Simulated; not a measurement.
# Sr2I4S4, r2SCAN: a self-consistent calculation at fixed positions

Program: an electronic-structure code (development build), plane waves with its own PAW datasets. The cell is a known structure type with other elements put in, then strained and with its atoms displaced. It was generated, and needn't be a real material.

## Input

Lengths are in Å, energies in eV and positions fractional. Keys for the starting density, mixing and convergence are left out.

```yaml
crystal:
  lattice:
    - [-0.116973, 7.147075, -0.143576]
    - [6.901443, -0.116973, 0.096778]
    - [3.295398, 3.658714, -6.81598]
  atoms:
    - { symbol: Sr, position: [0.369128, 0.630161, 0.767859] }
    - { symbol: Sr, position: [0.616702, 0.389237, 0.227093] }
    - { symbol: I, position: [0.991626, 0.477993, 0.487871] }
    - { symbol: I, position: [0.485669, 0.015616, 0.998423] }
    - { symbol: I, position: [0.012485, 0.010983, 0.491594] }
    - { symbol: I, position: [0.987432, 0.982263, 0.98125] }
    - { symbol: S, position: [0.138968, 0.372481, 0.261503] }
    - { symbol: S, position: [0.381379, 0.127148, 0.733455] }
    - { symbol: S, position: [0.889761, 0.607398, 0.754265] }
    - { symbol: S, position: [0.616207, 0.864725, 0.270707] }
kpoints:
  mp_grid: { grid: [3, 3, 3], shift: [0.5, 0.0, 0.0] }
magnetization:
  spin_polarized: false
scf:
  occupations: { method: fermi_dirac, width: 0.0551 }
  lower_state_search: "off"
hamiltonian:
  pseudopotentials: { kind: paw }
  xc: r2scan
basis:
  ecutwfc: 500
```

## Result

- Free energy: -40850.0370 eV per cell, -4085.0037 eV per atom (its zero depends on the PAW datasets)
- Energy extrapolated to zero smearing: -40850.0370 eV per cell
- Valence electrons: 112
- k-points at the start of the run: 14
- Spin: not polarised

Electrons near each atom are the smooth valence density's integral over a sphere (radii in Å: Sr 1.40, I 1.40, S 1.32). The spheres may overlap, only waves up to 11 Å⁻¹ are summed, and the values aren't ionic charges.

| Atom | Electrons |
|---|---|
| Sr 1 | 7.84 |
| Sr 2 | 7.85 |
| I 3 | 15.39 |
| I 4 | 15.05 |
| I 5 | 15.17 |
| I 6 | 15.11 |
| S 7 | 5.76 |
| S 8 | 5.32 |
| S 9 | 5.33 |
| S 10 | 5.28 |

Long-wave Fourier components of the smooth valence density, as its integral over the cell times exp(-iG·r), in electrons:

| h k l | d, Å | Re | Im |
|---|---|---|---|
| 0 0 1 | 6.786 | 0.56 | 0.10 |
| 1 0 1 | 6.427 | -20.1 | 1.58 |
| 0 1 0 | 6.217 | 17.8 | -2.33 |
| 1 0 0 | 6.216 | 18.3 | -1.64 |
| 0 1 1 | 6.082 | 16.8 | 5.81 |
| 1 -1 0 | 5.043 | 0.26 | -1.97 |
| 1 1 1 | 4.882 | 1.28 | 8.79 |
| 1 -1 1 | 4.145 | 3.69 | -5.52 |
| 1 1 2 | 3.979 | 2.94 | -0.91 |
| 1 -1 -1 | 3.957 | -3.13 | -3.32 |
| 1 1 0 | 3.947 | -3.19 | -1.93 |
| 1 0 2 | 3.894 | 32.5 | 6.88 |
| 0 1 -1 | 3.831 | 29.6 | 0.74 |
| 1 0 -1 | 3.753 | -31.4 | -0.17 |

This state isn't known to be the ground state.
